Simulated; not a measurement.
# Mg3Au3Gd3, PBE: a self-consistent calculation at fixed positions

Program: an electronic-structure code (development build), plane waves with its own PAW datasets. The cell is a slab in vacuum. It was generated, and needn't be a real material.

## Input

Lengths are in Å, energies in eV and positions fractional. Keys for the starting density, mixing and convergence are left out.

```yaml
crystal:
  lattice:
    - [7.52841, 0.0, 0.0]
    - [3.63131, 6.601526, 0.0]
    - [0.0, 0.0, 14.287042]
  atoms:
    - { symbol: Mg, position: [0.748553, 0.232324, 0.059425] }
    - { symbol: Mg, position: [0.243254, 0.99406, 0.072459] }
    - { symbol: Mg, position: [0.009777, 0.750259, 0.072148] }
    - { symbol: Au, position: [0.037248, 0.99538, 0.220056] }
    - { symbol: Au, position: [0.342673, 0.352815, 0.076402] }
    - { symbol: Au, position: [0.668453, 0.666093, 0.078877] }
    - { symbol: Gd, position: [0.420198, 0.595177, 0.224219] }
    - { symbol: Gd, position: [0.598139, 0.007924, 0.210552] }
    - { symbol: Gd, position: [0.991642, 0.425436, 0.228393] }
kpoints:
  mp_grid: { grid: [3, 3, 1], shift: [0.0, 0.5, 0.0] }
magnetization:
  spin_polarized: false
scf:
  occupations: { method: fermi_dirac }
  lower_state_search: "off"
hamiltonian:
  pseudopotentials: { kind: paw }
  xc: pbe
basis:
  ecutwfc: 420
```

## Result

- Free energy: -73195.5303 eV per cell, -8132.8367 eV per atom (its zero depends on the PAW datasets)
- Energy extrapolated to zero smearing: -73194.1018 eV per cell
- Valence electrons: 141
- k-points at the start of the run: 5
- Spin: not polarised

Electrons near each atom are the smooth valence density's integral over a sphere (radii in Å: Mg 1.40, Au 1.40, Gd 1.40). The spheres may overlap, only waves up to 11 Å⁻¹ are summed, and the values aren't ionic charges.

| Atom | Electrons |
|---|---|
| Mg 1 | 8.83 |
| Mg 2 | 8.89 |
| Mg 3 | 8.88 |
| Au 4 | 17.84 |
| Au 5 | 17.82 |
| Au 6 | 17.81 |
| Gd 7 | 15.82 |
| Gd 8 | 15.81 |
| Gd 9 | 15.78 |

Long-wave Fourier components of the smooth valence density, as its integral over the cell times exp(-iG·r), in electrons:

| h k l | d, Å | Re | Im |
|---|---|---|---|
| 0 0 1 | 14.287 | 72.6 | -99.2 |
| 0 0 2 | 7.144 | -23.3 | -73.2 |
| 0 1 0 | 6.601 | -2.93 | 3.02 |
| 1 0 0 | 6.596 | -2.70 | -1.56 |
| 1 1 0 | 6.483 | 2.35 | -0.65 |
| 0 1 1 | 5.993 | -1.68 | 0.29 |
| 0 1 -1 | 5.993 | -7.54 | 2.34 |
| 1 0 1 | 5.989 | -9.53 | -1.19 |
| 1 0 -1 | 5.989 | -5.27 | 2.39 |
| 1 1 1 | 5.904 | -4.84 | -0.91 |
| 1 1 -1 | 5.904 | -0.05 | 6.36 |
| 0 1 2 | 4.848 | -4.77 | 0.05 |
| 0 1 -2 | 4.848 | -10.6 | -3.50 |
| 1 0 2 | 4.846 | -9.83 | 9.35 |

This state isn't known to be the ground state.
